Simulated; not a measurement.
# Sr2S2O6, PBE0: a self-consistent calculation at fixed positions

Program: an electronic-structure code (development build), plane waves with its own PAW datasets. The cell is a known structure type with other elements put in, then strained and with its atoms displaced. It was generated, and needn't be a real material.

## Input

Lengths are in Å, energies in eV and positions fractional. Keys for the starting density, mixing and convergence are left out.

```yaml
crystal:
  lattice:
    - [6.35885, 0.006408, -0.082253]
    - [0.005339, 5.253495, 0.054298]
    - [-1.343954, 0.040856, 4.138469]
  atoms:
    - { symbol: Sr, position: [0.70533, 0.26452, 0.341685] }
    - { symbol: Sr, position: [0.297225, 0.778141, 0.646772] }
    - { symbol: S, position: [0.156777, 0.198218, 0.068196] }
    - { symbol: S, position: [0.847508, 0.743699, 0.918279] }
    - { symbol: O, position: [0.097897, 0.233452, 0.665979] }
    - { symbol: O, position: [0.876781, 0.754474, 0.298461] }
    - { symbol: O, position: [0.333139, 0.478759, 0.160655] }
    - { symbol: O, position: [0.68206, 0.00061, 0.81211] }
    - { symbol: O, position: [0.693209, 0.520833, 0.867254] }
    - { symbol: O, position: [0.314686, 0.028341, 0.166047] }
kpoints:
  mp_grid: { grid: [2, 2, 3], shift: [0, 0, 0] }
magnetization:
  spin_polarized: false
scf:
  occupations: { method: fermi_dirac }
hamiltonian:
  pseudopotentials: { kind: paw }
  xc: pbe0
basis:
  ecutwfc: 420
```

## Result

The hybrid ran on the mesh above. Its free energy and density were then corrected to a 3×4×5 mesh, by adding the change that a PBE run showed between the two meshes.

- Free energy: -12305.4480 eV per cell, -1230.5448 eV per atom (its zero depends on the PAW datasets)
- Valence electrons: 68
- k-points at the start of the run: 8
- Spin: not polarised

Electrons near each atom are the smooth valence density's integral over a sphere (radii in Å: Sr 1.40, S 1.32, O 0.95). The spheres may overlap, only waves up to 11 Å⁻¹ are summed, and the values aren't ionic charges.

| Atom | Electrons |
|---|---|
| Sr 1 | 8.08 |
| Sr 2 | 8.01 |
| S 3 | 8.10 |
| S 4 | 7.49 |
| O 5 | 5.77 |
| O 6 | 5.83 |
| O 7 | 5.68 |
| O 8 | 5.79 |
| O 9 | 5.97 |
| O 10 | 6.29 |

Long-wave Fourier components of the smooth valence density, as its integral over the cell times exp(-iG·r), in electrons:

| h k l | d, Å | Re | Im |
|---|---|---|---|
| 1 0 0 | 6.022 | 0.14 | 1.05 |
| 0 1 0 | 5.253 | 2.44 | -0.92 |
| 0 0 1 | 4.120 | 5.69 | -0.74 |
| 1 0 -1 | 4.062 | 0.51 | -0.10 |
| 1 1 0 | 3.975 | -1.15 | -2.87 |
| 1 -1 0 | 3.942 | 3.55 | -2.98 |
| 0 1 1 | 3.275 | -5.28 | 2.29 |
| 1 -1 -1 | 3.237 | 17.6 | 0.03 |
| 0 1 -1 | 3.210 | 2.22 | -1.52 |
| 1 1 -1 | 3.191 | -14.4 | 0.41 |
| 2 0 0 | 3.011 | -19.4 | 1.23 |
| 1 0 1 | 2.983 | -5.86 | 1.49 |
| 2 0 -1 | 2.918 | -17.0 | 0.17 |
| 0 2 0 | 2.626 | -2.95 | -1.30 |

This state isn't known to be the ground state.
